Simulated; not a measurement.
# Pt2P3, PBE: a self-consistent calculation at fixed positions

Program: an electronic-structure code (development build), plane waves with its own PAW datasets. The cell is a known structure type with other elements put in, then strained and with its atoms displaced. It was generated, and needn't be a real material.

## Input

Lengths are in Å, energies in eV and positions fractional. Keys for the starting density, mixing and convergence are left out.

```yaml
crystal:
  lattice:
    - [4.07425, -0.00877, 0.021407]
    - [-2.04472, 3.53301, 0.002584]
    - [0.026226, 0.018796, 5.08661]
  atoms:
    - { symbol: Pt, position: [0.363015, 0.685811, 0.140662] }
    - { symbol: Pt, position: [0.687554, 0.342069, 0.8117] }
    - { symbol: P, position: [0.0265, 0.030441, 0.003531] }
    - { symbol: P, position: [0.350481, 0.66578, 0.64307] }
    - { symbol: P, position: [0.712308, 0.371817, 0.368929] }
kpoints:
  mp_grid: { grid: [5, 5, 4], shift: [0.5, 0.0, 0.5] }
magnetization:
  spin_polarized: false
scf:
  occupations: { method: fermi_dirac }
  lower_state_search: "off"
hamiltonian:
  pseudopotentials: { kind: paw }
  xc: pbe
basis:
  ecutwfc: 420
```

## Result

- Free energy: -27311.6385 eV per cell, -5462.3277 eV per atom (its zero depends on the PAW datasets)
- Energy extrapolated to zero smearing: -27311.6019 eV per cell
- Valence electrons: 51
- k-points at the start of the run: 50
- Spin: not polarised

Electrons near each atom are the smooth valence density's integral over a sphere (radii in Å: Pt 1.40, P 1.39). The spheres may overlap, only waves up to 11 Å⁻¹ are summed, and the values aren't ionic charges.

| Atom | Electrons |
|---|---|
| Pt 1 | 17.36 |
| Pt 2 | 17.44 |
| P 3 | 4.96 |
| P 4 | 4.76 |
| P 5 | 4.76 |

Long-wave Fourier components of the smooth valence density, as its integral over the cell times exp(-iG·r), in electrons:

| h k l | d, Å | Re | Im |
|---|---|---|---|
| 0 0 1 | 5.086 | 14.0 | 2.35 |
| 1 -1 0 | 3.535 | -12.2 | 1.13 |
| 0 1 0 | 3.529 | -12.0 | 0.91 |
| 1 0 0 | 3.522 | -12.3 | 2.02 |
| 1 0 1 | 2.913 | -16.5 | -0.85 |
| 1 -1 1 | 2.910 | 10.6 | 0.96 |
| 0 1 1 | 2.909 | 11.8 | 0.47 |
| 1 -1 -1 | 2.896 | -15.7 | 4.57 |
| 0 1 -1 | 2.889 | -15.6 | 4.40 |
| 1 0 -1 | 2.878 | 9.53 | -2.99 |
| 0 0 2 | 2.543 | -7.64 | -2.60 |
| 1 0 2 | 2.074 | -6.92 | -0.90 |
| 0 1 2 | 2.071 | 14.3 | 2.70 |
| 1 -1 2 | 2.070 | 14.3 | 2.99 |

This state isn't known to be the ground state.
